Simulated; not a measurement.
# Pd2Si2Yb, PBE: a self-consistent calculation at fixed positions

Program: an electronic-structure code (development build), plane waves with its own PAW datasets. The cell is a known structure type with other elements put in, then strained and with its atoms displaced. It was generated, and needn't be a real material.

## Input

Lengths are in Å, energies in eV and positions fractional. Keys for the starting density, mixing and convergence are left out.

```yaml
crystal:
  lattice:
    - [-0.063717, 4.027682, -0.027521]
    - [3.972777, -0.063717, 0.005888]
    - [1.947437, 2.01513, -5.07302]
  atoms:
    - { symbol: Pd, position: [0.766304, 0.274984, 0.487813] }
    - { symbol: Pd, position: [0.280878, 0.743445, 0.483252] }
    - { symbol: Si, position: [0.343823, 0.329644, 0.247885] }
    - { symbol: Si, position: [0.604314, 0.605775, 0.786552] }
    - { symbol: Yb, position: [0.006406, 0.97489, 0.996027] }
kpoints:
  mp_grid: { grid: [5, 5, 4], shift: [0.0, 0.5, 0.0] }
magnetization:
  spin_polarized: false
scf:
  occupations: { method: fermi_dirac }
  lower_state_search: "off"
hamiltonian:
  pseudopotentials: { kind: paw }
  xc: pbe
basis:
  ecutwfc: 420
```

## Result

- Free energy: -29015.9095 eV per cell, -5803.1819 eV per atom (its zero depends on the PAW datasets)
- Energy extrapolated to zero smearing: -29015.8224 eV per cell
- Valence electrons: 68
- k-points at the start of the run: 51
- Spin: not polarised

Electrons near each atom are the smooth valence density's integral over a sphere (radii in Å: Pd 1.40, Si 1.40, Yb 1.40). The spheres may overlap, only waves up to 11 Å⁻¹ are summed, and the values aren't ionic charges.

| Atom | Electrons |
|---|---|
| Pd 1 | 17.69 |
| Pd 2 | 17.69 |
| Si 3 | 4.12 |
| Si 4 | 3.67 |
| Yb 5 | 22.09 |

Long-wave Fourier components of the smooth valence density, as its integral over the cell times exp(-iG·r), in electrons:

| h k l | d, Å | Re | Im |
|---|---|---|---|
| 0 0 1 | 5.062 | -9.26 | -2.35 |
| 1 0 1 | 3.758 | 16.4 | -0.51 |
| 1 0 0 | 3.724 | 14.8 | -0.96 |
| 0 1 0 | 3.700 | 13.2 | 2.59 |
| 0 1 1 | 3.694 | 18.1 | 3.15 |
| 1 -1 0 | 2.873 | -4.60 | -1.20 |
| 1 1 1 | 2.783 | -4.62 | 5.21 |
| 1 0 2 | 2.603 | 15.2 | 0.11 |
| 0 1 -1 | 2.575 | 17.2 | 1.98 |
| 1 0 -1 | 2.569 | 16.7 | -1.04 |
| 0 1 2 | 2.568 | 12.4 | 2.74 |
| 0 0 2 | 2.531 | 33.1 | 4.63 |
| 1 -1 1 | 2.511 | 34.0 | -2.51 |
| 1 -1 -1 | 2.487 | 33.2 | -6.66 |

This state isn't known to be the ground state.
